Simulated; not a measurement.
# Ba2Zn2S2O2, a composed functional: a self-consistent calculation at fixed positions

Program: an electronic-structure code (development build), plane waves with its own PAW datasets. The cell is strained, with displaced atoms. It was generated, and needn't be a real material.

## Input

Lengths are in Å, energies in eV and positions fractional. Keys for the starting density, mixing and convergence are left out.

```yaml
crystal:
  lattice:
    - [3.894563, 0.036269, -0.047265]
    - [1.888446, -6.260531, 0.116788]
    - [0.072981, 0.133657, -6.00154]
  atoms:
    - { symbol: Ba, position: [0.407533, 0.215538, 0.762271] }
    - { symbol: Ba, position: [0.60191, 0.787532, 0.261545] }
    - { symbol: Zn, position: [0.105173, 0.813984, 0.754322] }
    - { symbol: Zn, position: [0.881781, 0.206245, 0.247214] }
    - { symbol: S, position: [0.690779, 0.603002, 0.750174] }
    - { symbol: S, position: [0.310074, 0.394697, 0.253757] }
    - { symbol: O, position: [0.003232, 0.986672, 0.006668] }
    - { symbol: O, position: [0.982273, 0.995899, 0.507301] }
kpoints:
  mp_grid: { grid: [5, 3, 3], shift: [0.5, 0.5, 0.5] }
magnetization:
  spin_polarized: false
scf:
  occupations: { method: methfessel_paxton, width: 0.0151 }
  lower_state_search: "off"
hamiltonian:
  pseudopotentials: { kind: paw }
  xc: { exchange: { b88: 0.39, pbe: 0.61 }, correlation: pbe }
basis:
  ecutwfc: 420
```

## Result

- Free energy: -21514.3968 eV per cell, -2689.2996 eV per atom (its zero depends on the PAW datasets)
- Energy extrapolated to zero smearing: -21514.3968 eV per cell
- Valence electrons: 68
- k-points at the start of the run: 23
- Spin: not polarised

Electrons near each atom are the smooth valence density's integral over a sphere (radii in Å: Ba 1.40, Zn 1.40, S 1.32, O 0.95). The spheres may overlap, only waves up to 11 Å⁻¹ are summed, and the values aren't ionic charges.

| Atom | Electrons |
|---|---|
| Ba 1 | 7.42 |
| Ba 2 | 7.42 |
| Zn 3 | 12.06 |
| Zn 4 | 11.72 |
| S 5 | 5.44 |
| S 6 | 5.48 |
| O 7 | 5.72 |
| O 8 | 5.67 |

Long-wave Fourier components of the smooth valence density, as the integral over the cell of the density times exp(-iG·r), in electrons:

| h k l | d, Å | Re | Im |
|---|---|---|---|
| 0 1 0 | 6.273 | 13.9 | 0.12 |
| 0 0 1 | 5.996 | 0.39 | 0.04 |
| 0 1 -1 | 4.434 | 12.7 | -1.43 |
| 0 1 1 | 4.242 | -12.3 | 0.66 |
| 1 0 0 | 3.737 | 13.7 | 1.30 |
| 1 1 0 | 3.700 | 17.0 | 0.92 |
| 1 0 1 | 3.224 | 10.3 | -0.57 |
| 1 1 1 | 3.162 | -7.73 | 0.44 |
| 0 2 0 | 3.137 | -9.23 | 2.88 |
| 1 1 -1 | 3.135 | 8.47 | -0.44 |
| 1 0 -1 | 3.122 | -9.58 | -1.28 |
| 0 0 2 | 2.998 | -19.7 | 0.49 |
| 1 -1 0 | 2.875 | 9.70 | -0.79 |
| 0 2 -1 | 2.831 | 2.30 | -1.03 |

This state isn't known to be the ground state.
